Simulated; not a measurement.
# Sn4Lu4Ag4, PBE: a self-consistent calculation at fixed positions

Program: an electronic-structure code (development build), plane waves with its own PAW datasets. The cell is disordered. It was generated, and needn't be a real material.

## Input

Lengths are in Å, energies in eV and positions fractional. Keys for the starting density, mixing and convergence are left out.

```yaml
crystal:
  lattice:
    - [6.728173, 0.36092, -0.977428]
    - [0.089101, 6.256434, -0.689293]
    - [-0.597859, 1.157035, 6.971514]
  atoms:
    - { symbol: Sn, position: [0.882757, 0.337377, 0.800051] }
    - { symbol: Sn, position: [0.639349, 0.263772, 0.469428] }
    - { symbol: Sn, position: [0.134221, 0.986332, 0.789438] }
    - { symbol: Sn, position: [0.980475, 0.487521, 0.148538] }
    - { symbol: Lu, position: [0.517579, 0.883917, 0.659563] }
    - { symbol: Lu, position: [0.301376, 0.138311, 0.170661] }
    - { symbol: Lu, position: [0.37458, 0.631174, 0.274586] }
    - { symbol: Lu, position: [0.926854, 0.677811, 0.510539] }
    - { symbol: Ag, position: [0.685617, 0.235145, 0.080573] }
    - { symbol: Ag, position: [0.002324, 0.131529, 0.413461] }
    - { symbol: Ag, position: [0.305113, 0.352773, 0.622194] }
    - { symbol: Ag, position: [0.683256, 0.802967, 0.085223] }
kpoints:
  mp_grid: { grid: [3, 3, 3], shift: [0.0, 0.5, 0.5] }
magnetization:
  spin_polarized: false
scf:
  occupations: { method: fermi_dirac }
  lower_state_search: "off"
hamiltonian:
  pseudopotentials: { kind: paw }
  xc: pbe
basis:
  ecutwfc: 420
```

## Result

- Free energy: -113386.5805 eV per cell, -9448.8817 eV per atom (its zero depends on the PAW datasets)
- Energy extrapolated to zero smearing: -113386.4358 eV per cell
- Valence electrons: 232
- k-points at the start of the run: 14
- Spin: not polarised

Electrons near each atom are the smooth valence density's integral over a sphere (radii in Å: Sn 1.40, Lu 1.40, Ag 1.40). The spheres may overlap, only waves up to 11 Å⁻¹ are summed, and the values aren't ionic charges.

| Atom | Electrons |
|---|---|
| Sn 1 | 12.51 |
| Sn 2 | 12.55 |
| Sn 3 | 12.44 |
| Sn 4 | 12.57 |
| Lu 5 | 22.81 |
| Lu 6 | 22.94 |
| Lu 7 | 22.91 |
| Lu 8 | 22.85 |
| Ag 9 | 18.19 |
| Ag 10 | 18.24 |
| Ag 11 | 18.08 |
| Ag 12 | 18.11 |

Long-wave Fourier components of the smooth valence density, as the integral over the cell of the density times exp(-iG·r), in electrons:

| h k l | d, Å | Re | Im |
|---|---|---|---|
| 0 0 1 | 6.907 | -22.9 | -24.7 |
| 1 0 0 | 6.617 | -6.31 | 0.05 |
| 0 1 0 | 6.257 | 7.27 | -14.9 |
| 1 0 -1 | 5.414 | -5.42 | 5.57 |
| 0 1 1 | 4.815 | 4.37 | 2.74 |
| 1 1 0 | 4.782 | -23.9 | -14.3 |
| 0 1 -1 | 4.477 | 12.0 | -23.3 |
| 1 -1 0 | 4.342 | -3.52 | 5.91 |
| 1 0 1 | 4.324 | -17.4 | 16.8 |
| 1 1 -1 | 4.138 | -9.05 | -3.08 |
| 1 -1 -1 | 4.051 | -13.3 | 5.95 |
| 1 1 1 | 3.753 | 2.46 | -26.6 |
| 0 0 2 | 3.453 | -5.74 | -50.0 |
| 1 -1 1 | 3.389 | -7.25 | -8.47 |

This state isn't known to be the ground state.
